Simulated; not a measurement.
# Si24Hf12, PBE: a self-consistent calculation at fixed positions

Program: an electronic-structure code (development build), plane waves with its own PAW datasets. The cell is a slab in vacuum. It was generated, and needn't be a real material.

## Input

Lengths are in Å, energies in eV and positions fractional. Keys for the starting density, mixing and convergence are left out.

```yaml
crystal:
  lattice:
    - [3.735998, 0.0, 0.0]
    - [0.043095, -3.620185, 0.0]
    - [0.0, 0.0, 50.429674]
  atoms:
    - { symbol: Si, position: [0.709257, 0.357424, 0.066339] }
    - { symbol: Si, position: [0.657548, 0.911329, 0.207595] }
    - { symbol: Si, position: [0.59416, 0.464494, 0.348254] }
    - { symbol: Si, position: [0.522769, 0.99864, 0.487776] }
    - { symbol: Si, position: [0.464582, 0.550854, 0.629915] }
    - { symbol: Si, position: [0.418195, 0.111122, 0.769654] }
    - { symbol: Si, position: [0.224471, 0.332145, 0.033501] }
    - { symbol: Si, position: [0.173107, 0.869994, 0.174358] }
    - { symbol: Si, position: [0.107651, 0.413697, 0.314326] }
    - { symbol: Si, position: [0.024927, 0.004107, 0.456992] }
    - { symbol: Si, position: [0.980661, 0.546236, 0.597281] }
    - { symbol: Si, position: [0.939884, 0.095406, 0.738474] }
    - { symbol: Hf, position: [0.735083, 0.838638, 0.021253] }
    - { symbol: Hf, position: [0.692389, 0.373654, 0.161087] }
    - { symbol: Hf, position: [0.59394, 0.923166, 0.30229] }
    - { symbol: Hf, position: [0.558285, 0.480773, 0.442096] }
    - { symbol: Hf, position: [0.494844, 0.038849, 0.584223] }
    - { symbol: Hf, position: [0.425913, 0.588062, 0.72394] }
    - { symbol: Hf, position: [0.221841, 0.847958, 0.079257] }
    - { symbol: Hf, position: [0.157834, 0.404556, 0.220064] }
    - { symbol: Hf, position: [0.083896, 0.980189, 0.362243] }
    - { symbol: Hf, position: [0.027253, 0.495615, 0.502726] }
    - { symbol: Hf, position: [0.972065, 0.074811, 0.64291] }
    - { symbol: Hf, position: [0.893056, 0.606072, 0.785278] }
    - { symbol: Si, position: [0.699976, 0.866783, 0.121117] }
    - { symbol: Si, position: [0.611296, 0.431671, 0.262339] }
    - { symbol: Si, position: [0.562164, 0.96744, 0.402161] }
    - { symbol: Si, position: [0.511145, 0.527439, 0.542656] }
    - { symbol: Si, position: [0.427256, 0.061837, 0.683362] }
    - { symbol: Si, position: [0.374181, 0.632306, 0.824191] }
    - { symbol: Si, position: [0.187582, 0.38716, 0.121008] }
    - { symbol: Si, position: [0.130229, 0.922304, 0.262131] }
    - { symbol: Si, position: [0.058613, 0.4591, 0.402103] }
    - { symbol: Si, position: [0.99496, 0.022623, 0.542745] }
    - { symbol: Si, position: [0.93982, 0.568704, 0.684791] }
    - { symbol: Si, position: [0.874504, 0.126545, 0.824583] }
kpoints:
  mp_grid: { grid: [5, 5, 1], shift: [0.0, 0.0, 0.0] }
magnetization:
  spin_polarized: false
scf:
  occupations: { method: fermi_dirac, width: 0.0455 }
  lower_state_search: "off"
hamiltonian:
  pseudopotentials: { kind: paw }
  xc: pbe
basis:
  ecutwfc: 420
```

## Result

- Free energy: -203930.7001 eV per cell, -5664.7417 eV per atom (its zero depends on the PAW datasets)
- Energy extrapolated to zero smearing: -203930.6452 eV per cell
- Valence electrons: 408
- k-points at the start of the run: 13
- Spin: not polarised

Electrons near each atom are the smooth valence density's integral over a sphere (radii in Å: Si 1.40, Hf 1.40). The spheres may overlap, only waves up to 11 Å⁻¹ are summed, and the values aren't ionic charges.

| Atom | Electrons |
|---|---|
| Si 1 | 3.68 |
| Si 2 | 3.65 |
| Si 3 | 3.62 |
| Si 4 | 3.68 |
| Si 5 | 3.67 |
| Si 6 | 3.66 |
| Si 7 | 3.69 |
| Si 8 | 3.65 |
| Si 9 | 3.63 |
| Si 10 | 3.70 |
| Si 11 | 3.67 |
| Si 12 | 3.67 |
| Hf 13 | 24.00 |
| Hf 14 | 24.28 |
| Hf 15 | 24.30 |
| Hf 16 | 24.27 |
| Hf 17 | 24.23 |
| Hf 18 | 24.26 |
| Hf 19 | 24.23 |
| Hf 20 | 24.22 |
| Hf 21 | 24.26 |
| Hf 22 | 24.25 |
| Hf 23 | 24.25 |
| Hf 24 | 24.25 |
| Si 25 | 3.53 |
| Si 26 | 3.53 |
| Si 27 | 3.57 |
| Si 28 | 3.53 |
| Si 29 | 3.55 |
| Si 30 | 3.30 |
| Si 31 | 3.54 |
| Si 32 | 3.53 |
| Si 33 | 3.58 |
| Si 34 | 3.54 |
| Si 35 | 3.54 |
| Si 36 | 3.34 |

Long-wave Fourier components of the smooth valence density, as its integral over the cell times exp(-iG·r), in electrons:

| h k l | d, Å | Re | Im |
|---|---|---|---|
| 0 0 1 | 50.430 | -61.1 | -38.7 |
| 0 0 2 | 25.215 | -27.5 | -59.0 |
| 0 0 3 | 16.810 | 7.22 | -54.3 |
| 0 0 4 | 12.607 | 24.8 | -31.1 |
| 0 0 5 | 10.086 | 26.6 | -7.97 |
| 0 0 6 | 8.405 | 9.48 | 2.36 |
| 0 0 7 | 7.204 | -27.5 | -57.7 |
| 0 0 8 | 6.304 | -7.91 | 0.46 |
| 0 0 9 | 5.603 | -3.34 | -9.21 |
| 0 0 10 | 5.043 | 14.1 | -9.11 |
| 0 0 11 | 4.585 | 12.6 | 5.89 |
| 0 0 12 | 4.202 | 1.54 | 10.3 |
| 0 0 13 | 3.879 | -2.09 | -0.56 |
| 1 0 0 | 3.736 | 4.40 | 12.2 |

This state isn't known to be the ground state.
